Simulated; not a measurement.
# Si2I2, r2SCAN: a self-consistent calculation at fixed positions

Program: an electronic-structure code (development build), plane waves with its own PAW datasets. The cell is a known structure type with other elements put in, then strained and with its atoms displaced. It was generated, and needn't be a real material.

## Input

Lengths are in Å, energies in eV and positions fractional. Keys for the starting density, mixing and convergence are left out.

```yaml
crystal:
  lattice:
    - [4.635752, -0.002309, -0.010026]
    - [2.320725, -5.706882, 0.011511]
    - [0.009032, 0.012063, -4.189664]
  atoms:
    - { symbol: Si, position: [0.47724, 0.165807, 0.749682] }
    - { symbol: Si, position: [0.615691, 0.807672, 0.313041] }
    - { symbol: I, position: [0.222337, 0.73402, 0.786252] }
    - { symbol: I, position: [0.894355, 0.254884, 0.232239] }
kpoints:
  mp_grid: { grid: [4, 3, 4], shift: [0.0, 0.0, 0.0] }
magnetization:
  spin_polarized: false
scf:
  occupations: { method: fermi_dirac, width: 0.0823 }
  lower_state_search: "off"
hamiltonian:
  pseudopotentials: { kind: paw }
  xc: r2scan
basis:
  ecutwfc: 500
```

## Result

- Free energy: -16331.1670 eV per cell, -4082.7918 eV per atom (its zero depends on the PAW datasets)
- Energy extrapolated to zero smearing: -16331.1408 eV per cell
- Valence electrons: 42
- k-points at the start of the run: 26
- Spin: not polarised

Electrons near each atom are the smooth valence density's integral over a sphere (radii in Å: Si 1.40, I 1.40). The spheres may overlap, only waves up to 11 Å⁻¹ are summed, and the values aren't ionic charges.

| Atom | Electrons |
|---|---|
| Si 1 | 2.76 |
| Si 2 | 2.80 |
| I 3 | 15.05 |
| I 4 | 15.04 |

Long-wave Fourier components of the smooth valence density, as its integral over the cell times exp(-iG·r), in electrons:

| h k l | d, Å | Re | Im |
|---|---|---|---|
| 0 1 0 | 5.706 | 0.46 | 0.11 |
| 1 1 0 | 4.296 | 16.8 | -6.21 |
| 1 0 0 | 4.293 | 8.78 | -3.65 |
| 0 0 1 | 4.190 | 3.51 | -0.11 |
| 0 1 -1 | 3.386 | 19.0 | 1.30 |
| 0 1 1 | 3.368 | -20.0 | 0.27 |
| 1 0 1 | 3.008 | 18.2 | -8.32 |
| 1 1 1 | 3.002 | -8.69 | 3.58 |
| 1 1 -1 | 2.997 | 15.1 | -3.86 |
| 1 0 -1 | 2.989 | -15.0 | 4.67 |
| 1 2 0 | 2.942 | -11.4 | 3.57 |
| 1 -1 0 | 2.939 | -16.3 | 6.92 |
| 0 2 0 | 2.853 | -19.9 | -1.47 |
| 1 -1 1 | 2.414 | 5.03 | -2.59 |

This state isn't known to be the ground state.
